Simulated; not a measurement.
# Sm4As3Te4, PBE: a self-consistent calculation at fixed positions

Program: an electronic-structure code (development build), plane waves with its own PAW datasets. The cell is a crystal's, with a point defect. It was generated, and needn't be a real material.

## Input

Lengths are in Å, energies in eV and positions fractional. Keys for the starting density, mixing and convergence are left out.

```yaml
crystal:
  lattice:
    - [7.671187, 0.099484, 0.034443]
    - [0.053308, 4.180207, 0.020534]
    - [0.045172, 0.050258, 10.110561]
  atoms:
    - { symbol: Sm, position: [0.225949, 0.243064, 0.339279] }
    - { symbol: Sm, position: [0.274786, 0.750057, 0.845265] }
    - { symbol: Sm, position: [0.727795, 0.256236, 0.157709] }
    - { symbol: Sm, position: [0.770392, 0.745628, 0.656836] }
    - { symbol: As, position: [0.403779, 0.751013, 0.540527] }
    - { symbol: As, position: [0.590903, 0.241569, 0.461727] }
    - { symbol: As, position: [0.90332, 0.758635, 0.963504] }
    - { symbol: Te, position: [0.086525, 0.248928, 0.657006] }
    - { symbol: Te, position: [0.410574, 0.750829, 0.148319] }
    - { symbol: Te, position: [0.589045, 0.241934, 0.855786] }
    - { symbol: Te, position: [0.913494, 0.755919, 0.349459] }
kpoints:
  mp_grid: { grid: [3, 4, 2], shift: [0.0, 0.5, 0.0] }
magnetization:
  spin_polarized: false
scf:
  occupations: { method: fermi_dirac }
  lower_state_search: "off"
hamiltonian:
  pseudopotentials: { kind: paw }
  xc: pbe
basis:
  ecutwfc: 420
```

## Result

- Free energy: -75460.6173 eV per cell, -6860.0561 eV per atom (its zero depends on the PAW datasets)
- Energy extrapolated to zero smearing: -75458.9957 eV per cell
- Valence electrons: 173
- k-points at the start of the run: 12
- Spin: not polarised

Electrons near each atom are the smooth valence density's integral over a sphere (radii in Å: Sm 1.40, As 1.40, Te 1.40). The spheres may overlap, only waves up to 11 Å⁻¹ are summed, and the values aren't ionic charges.

| Atom | Electrons |
|---|---|
| Sm 1 | 13.65 |
| Sm 2 | 13.64 |
| Sm 3 | 13.64 |
| Sm 4 | 13.65 |
| As 5 | 13.94 |
| As 6 | 13.95 |
| As 7 | 13.82 |
| Te 8 | 14.16 |
| Te 9 | 14.19 |
| Te 10 | 14.15 |
| Te 11 | 14.18 |

Long-wave Fourier components of the smooth valence density, as its integral over the cell times exp(-iG·r), in electrons:

| h k l | d, Å | Re | Im |
|---|---|---|---|
| 0 0 1 | 10.110 | -12.3 | 3.24 |
| 1 0 0 | 7.669 | -11.7 | 7.69 |
| 1 0 1 | 6.136 | 2.27 | 9.77 |
| 1 0 -1 | 6.084 | -1.12 | 4.80 |
| 0 0 2 | 5.055 | -1.71 | 5.81 |
| 1 0 2 | 4.238 | -2.87 | 11.6 |
| 1 0 -2 | 4.204 | -18.1 | 2.11 |
| 0 1 0 | 4.179 | 2.31 | 12.2 |
| 0 1 1 | 3.875 | -7.26 | 10.6 |
| 0 1 -1 | 3.849 | 6.69 | 10.9 |
| 2 0 0 | 3.834 | -7.14 | 11.1 |
| 1 1 0 | 3.710 | 6.44 | 9.09 |
| 1 -1 0 | 3.631 | -6.51 | -9.14 |
| 2 0 1 | 3.596 | 9.79 | 11.0 |

This state isn't known to be the ground state.
